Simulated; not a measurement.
# O3LaMn, a composed functional: a self-consistent calculation at fixed positions

Program: an electronic-structure code (development build), plane waves with its own PAW datasets. The cell is a known structure type with other elements put in, at an estimated volume. It was generated, and needn't be a real material.

## Input

Lengths are in Å, energies in eV and positions fractional. Keys for the starting density, mixing and convergence are left out.

```yaml
crystal:
  lattice:
    - [3.893843, 0.0, 0.0]
    - [0.0, 3.893843, 0.0]
    - [0.0, 0.0, 3.893843]
  atoms:
    - { symbol: O, position: [0.5, 0.5, 0.0], spin: 0.0 }
    - { symbol: O, position: [0.0, 0.5, 0.5], spin: 0.0 }
    - { symbol: O, position: [0.5, 0.0, 0.5], spin: 0.0 }
    - { symbol: La, position: [0.0, 0.0, 0.0], spin: 0.0 }
    - { symbol: Mn, position: [0.5, 0.5, 0.5], spin: 4.5 }
kpoints:
  mp_grid: { grid: [3, 3, 3], shift: [0, 0, 0] }
magnetization:
  spin_polarized: true
scf:
  occupations: { method: methfessel_paxton, width: 0.0634 }
hamiltonian:
  pseudopotentials: { kind: paw }
  xc:
    exchange: hjs_pbesol
    correlation: pbesol
    exx: { coeff: 0.177, omega: 0.191 }
basis:
  ecutwfc: 420
```

## Result

The hybrid ran on the mesh above. Its free energy and density were then corrected to a 5×5×5 mesh, by adding the change that a PBEsol run showed between the two meshes.

- Free energy: -11747.6660 eV per cell, -2349.5332 eV per atom (its zero depends on the PAW datasets)
- Valence electrons: 44
- Spin: collinear
- Total spin moment of the cell: about 4.2 μB

Electrons near each atom are the smooth valence density's integral over a sphere (radii in Å: O 0.95, La 1.40, Mn 1.40). The spheres may overlap, only waves up to 11 Å⁻¹ are summed, and the values aren't ionic charges. The spin moments are the program's own, from other spheres that don't overlap.

| Atom | Electrons | Spin moment, μB |
|---|---|---|
| O 1 | 5.73 | 0.01 |
| O 2 | 5.73 | 0.01 |
| O 3 | 5.73 | 0.01 |
| La 4 | 8.03 | 0.01 |
| Mn 5 | 15.51 | 3.34 |

Long-wave Fourier components of the smooth valence density, as its integral over the cell times exp(-iG·r), in electrons:

| h k l | d, Å | Re | Im |
|---|---|---|---|
| 0 0 1 | 3.894 | -11.1 | 0.00 |
| 0 1 0 | 3.894 | -11.1 | 0.00 |
| 1 0 0 | 3.894 | -11.1 | 0.00 |
| 0 1 1 | 2.753 | 8.85 | 0.00 |
| 0 1 -1 | 2.753 | 8.85 | 0.00 |
| 1 0 1 | 2.753 | 8.84 | 0.00 |
| 1 0 -1 | 2.753 | 8.84 | 0.00 |
| 1 1 0 | 2.753 | 8.85 | 0.00 |
| 1 -1 0 | 2.753 | 8.85 | 0.00 |
| 1 1 1 | 2.248 | 4.31 | 0.00 |
| 1 1 -1 | 2.248 | 4.31 | 0.00 |
| 1 -1 1 | 2.248 | 4.31 | 0.00 |
| 1 -1 -1 | 2.248 | 4.31 | 0.00 |
| 0 0 2 | 1.947 | 17.3 | 0.00 |

This state isn't known to be the ground state.
